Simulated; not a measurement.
# GdMn2Co3, r2SCAN: a self-consistent calculation at fixed positions

Program: an electronic-structure code (development build), plane waves with its own PAW datasets. The cell is a known structure type with other elements put in, at an estimated volume. It was generated, and needn't be a real material.

## Input

Lengths are in Å, energies in eV and positions fractional. Keys for the starting density, mixing and convergence are left out.

```yaml
crystal:
  lattice:
    - [5.628703, 0.0, 0.0]
    - [-2.814352, 4.874602, 0.0]
    - [0.0, 0.0, 3.098707]
  atoms:
    - { symbol: Gd, position: [0.0, 0.0, 0.0] }
    - { symbol: Mn, position: [0.3333, 0.6667, 0.0] }
    - { symbol: Mn, position: [0.6666, 0.3333, 0.0] }
    - { symbol: Co, position: [0.5, 0.0, 0.5] }
    - { symbol: Co, position: [0.5, 0.5, 0.5] }
    - { symbol: Co, position: [0.0, 0.5, 0.5] }
kpoints:
  mp_grid: { grid: [4, 4, 6], shift: [0.0, 0.0, 0.5] }
magnetization:
  spin_polarized: false
scf:
  occupations: { method: fermi_dirac, width: 0.065 }
  lower_state_search: standard
hamiltonian:
  pseudopotentials: { kind: paw }
  xc: r2scan
basis:
  ecutwfc: 500
```

## Result

- Free energy: -32536.2020 eV per cell, -5422.7003 eV per atom (its zero depends on the PAW datasets)
- Energy extrapolated to zero smearing: -32536.0931 eV per cell
- Valence electrons: 99
- k-points at the start of the run: 48 (the crystal's symmetry wasn't imposed)
- Spin: not polarised

Electrons near each atom are the smooth valence density's integral over a sphere (radii in Å: Gd 1.40, Mn 1.40, Co 1.39). The spheres may overlap, only waves up to 11 Å⁻¹ are summed, and the values aren't ionic charges.

| Atom | Electrons |
|---|---|
| Gd 1 | 15.93 |
| Mn 2 | 15.18 |
| Mn 3 | 15.18 |
| Co 4 | 17.09 |
| Co 5 | 17.08 |
| Co 6 | 17.08 |

Long-wave Fourier components of the smooth valence density, as its integral over the cell times exp(-iG·r), in electrons:

| h k l | d, Å | Re | Im |
|---|---|---|---|
| 0 1 0 | 4.875 | -13.7 | 0.00 |
| 1 -1 0 | 4.875 | -13.7 | 0.00 |
| 1 0 0 | 4.875 | -13.7 | 0.00 |
| 0 0 1 | 3.099 | -6.43 | 0.00 |
| 1 -2 0 | 2.814 | 17.6 | 0.01 |
| 1 1 0 | 2.814 | 17.6 | 0.01 |
| 2 -1 0 | 2.814 | 17.6 | 0.01 |
| 0 1 1 | 2.615 | 11.5 | 0.00 |
| 0 1 -1 | 2.615 | 11.5 | 0.00 |
| 1 -1 1 | 2.615 | 11.5 | 0.00 |
| 1 -1 -1 | 2.615 | 11.5 | 0.00 |
| 1 0 1 | 2.615 | 11.5 | 0.00 |
| 1 0 -1 | 2.615 | 11.5 | 0.00 |
| 0 2 0 | 2.437 | 33.0 | 0.00 |

This state isn't known to be the ground state.
